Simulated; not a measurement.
# Sr3Se3, a composed functional: a self-consistent calculation at fixed positions

Program: an electronic-structure code (development build), plane waves with its own PAW datasets. The cell is a slab in vacuum. It was generated, and needn't be a real material.

## Input

Lengths are in Å, energies in eV and positions fractional. Keys for the starting density, mixing and convergence are left out.

```yaml
crystal:
  lattice:
    - [4.493292, 0.0, 0.0]
    - [2.236909, -3.938901, 0.0]
    - [0.0, 0.0, 26.32494925]
  atoms:
    - { symbol: Sr, position: [0.283086, 0.261785, 0.39751075] }
    - { symbol: Sr, position: [0.565513, 0.610973, 0.53597685] }
    - { symbol: Sr, position: [0.905109, 0.90438, 0.67711239] }
    - { symbol: Se, position: [0.603509, 0.619087, 0.32288761] }
    - { symbol: Se, position: [0.925868, 0.851362, 0.46518464] }
    - { symbol: Se, position: [0.274087, 0.220617, 0.60299915] }
kpoints:
  mp_grid: { grid: [5, 5, 1], shift: [0.5, 0.5, 0.0] }
magnetization:
  spin_polarized: false
scf:
  occupations: { method: cold, width: 0.074 }
  lower_state_search: "off"
hamiltonian:
  pseudopotentials: { kind: paw }
  xc: { exchange: { b88: 0.76, pbe: 0.24 }, correlation: pbesol }
efield:
  axis: 3
  dipole_correction: true
basis:
  ecutwfc: 420
```

## Result

- Free energy: -27144.5460 eV per cell, -4524.0910 eV per atom (its zero depends on the PAW datasets)
- Energy extrapolated to zero smearing: -27144.5508 eV per cell
- Valence electrons: 78
- k-points at the start of the run: 13
- Spin: not polarised

Electrons near each atom are the smooth valence density's integral over a sphere (radii in Å: Sr 1.40, Se 1.40). The spheres may overlap, only waves up to 11 Å⁻¹ are summed, and the values aren't ionic charges.

| Atom | Electrons |
|---|---|
| Sr 1 | 8.00 |
| Sr 2 | 8.02 |
| Sr 3 | 7.93 |
| Se 4 | 14.73 |
| Se 5 | 15.09 |
| Se 6 | 15.05 |

Long-wave Fourier components of the smooth valence density, as its integral over the cell times exp(-iG·r), in electrons:

| h k l | d, Å | Re | Im |
|---|---|---|---|
| 0 0 1 | 26.325 | -57.1 | -3.06 |
| 0 0 2 | 13.162 | 14.3 | 1.45 |
| 0 0 3 | 8.775 | 13.1 | 3.54 |
| 0 0 4 | 6.581 | -10.8 | -4.85 |
| 0 0 5 | 5.265 | -4.17 | -2.32 |
| 0 0 6 | 4.388 | 8.27 | 13.7 |
| 0 1 0 | 3.939 | 0.48 | 7.58 |
| 1 0 0 | 3.907 | -2.46 | 0.64 |
| 1 1 0 | 3.899 | -9.31 | 1.46 |
| 0 1 1 | 3.896 | 7.57 | 7.30 |
| 0 1 -1 | 3.896 | -12.5 | -15.9 |
| 1 0 1 | 3.865 | 7.71 | 11.1 |
| 1 0 -1 | 3.865 | -9.61 | -7.27 |
| 1 1 1 | 3.857 | -2.73 | -9.04 |

This state isn't known to be the ground state.
